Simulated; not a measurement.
# N8C6, a composed functional: a self-consistent calculation at fixed positions

Program: an electronic-structure code (development build), plane waves with its own PAW datasets. The cell is a crystal's, with a point defect. It was generated, and needn't be a real material.

## Input

Lengths are in Å, energies in eV and positions fractional. Keys for the starting density, mixing and convergence are left out.

```yaml
crystal:
  lattice:
    - [-0.011723, 3.447567, 3.4293]
    - [3.423473, 0.008565, 3.409012]
    - [3.451918, 3.455725, -0.01988]
  atoms:
    - { symbol: "N", position: [0.59574, 0.646338, 0.624613] }
    - { symbol: C, position: [0.119327, 0.620309, 0.647959] }
    - { symbol: C, position: [0.62276, 0.623383, 0.133697] }
    - { symbol: C, position: [0.611061, 0.135367, 0.6321] }
    - { symbol: "N", position: [0.368193, 0.394996, 0.361377] }
    - { symbol: "N", position: [0.375877, 0.882773, 0.881204] }
    - { symbol: "N", position: [0.352297, 0.359438, 0.870703] }
    - { symbol: C, position: [0.864873, 0.399154, 0.87923] }
    - { symbol: "N", position: [0.852302, 0.421949, 0.362669] }
    - { symbol: "N", position: [0.87349, 0.883105, 0.850686] }
    - { symbol: "N", position: [0.371292, 0.887494, 0.348601] }
    - { symbol: "N", position: [0.880516, 0.856931, 0.391007] }
    - { symbol: C, position: [0.032162, 0.986554, 0.016742] }
    - { symbol: C, position: [0.246079, 0.250228, 0.243533] }
kpoints:
  mp_grid: { grid: [5, 5, 5], shift: [0.5, 0.5, 0.0] }
magnetization:
  spin_polarized: false
scf:
  occupations: { method: methfessel_paxton, width: 0.1615 }
  lower_state_search: "off"
hamiltonian:
  pseudopotentials: { kind: paw }
  xc: { exchange: slater, correlation: none }
basis:
  ecutwfc: 420
```

## Result

- Free energy: -4253.0570 eV per cell, -303.7898 eV per atom (its zero depends on the PAW datasets)
- Energy extrapolated to zero smearing: -4253.0546 eV per cell
- Valence electrons: 64
- k-points at the start of the run: 63
- Spin: not polarised

Electrons near each atom are the smooth valence density's integral over a sphere (radii in Å: N 1.02, C 1.06). The spheres may overlap, only waves up to 11 Å⁻¹ are summed, and the values aren't ionic charges.

| Atom | Electrons |
|---|---|
| N 1 | 4.93 |
| C 2 | 4.33 |
| C 3 | 4.35 |
| C 4 | 4.10 |
| N 5 | 5.16 |
| N 6 | 5.38 |
| N 7 | 5.29 |
| C 8 | 4.14 |
| N 9 | 5.15 |
| N 10 | 5.10 |
| N 11 | 5.23 |
| N 12 | 5.13 |
| C 13 | 4.60 |
| C 14 | 4.66 |

Long-wave Fourier components of the smooth valence density, as its integral over the cell times exp(-iG·r), in electrons:

| h k l | d, Å | Re | Im |
|---|---|---|---|
| 0 0 1 | 3.994 | -1.91 | 0.90 |
| 1 0 0 | 3.981 | -3.00 | -0.08 |
| 1 1 1 | 3.963 | -3.31 | -1.85 |
| 0 1 0 | 3.950 | -1.90 | 4.16 |
| 1 0 1 | 3.447 | -0.06 | -2.76 |
| 0 1 1 | 3.443 | 0.87 | -0.15 |
| 1 1 0 | 3.429 | -1.81 | -0.41 |
| 1 0 -1 | 2.444 | 3.06 | -1.38 |
| 1 1 2 | 2.442 | 1.32 | -2.08 |
| 2 1 1 | 2.431 | 0.94 | -0.27 |
| 0 1 -1 | 2.431 | 4.83 | -1.77 |
| 1 -1 0 | 2.430 | 5.09 | -1.47 |
| 1 2 1 | 2.416 | 2.80 | 0.53 |
| 0 1 2 | 2.085 | 2.81 | 3.07 |

This state isn't known to be the ground state.
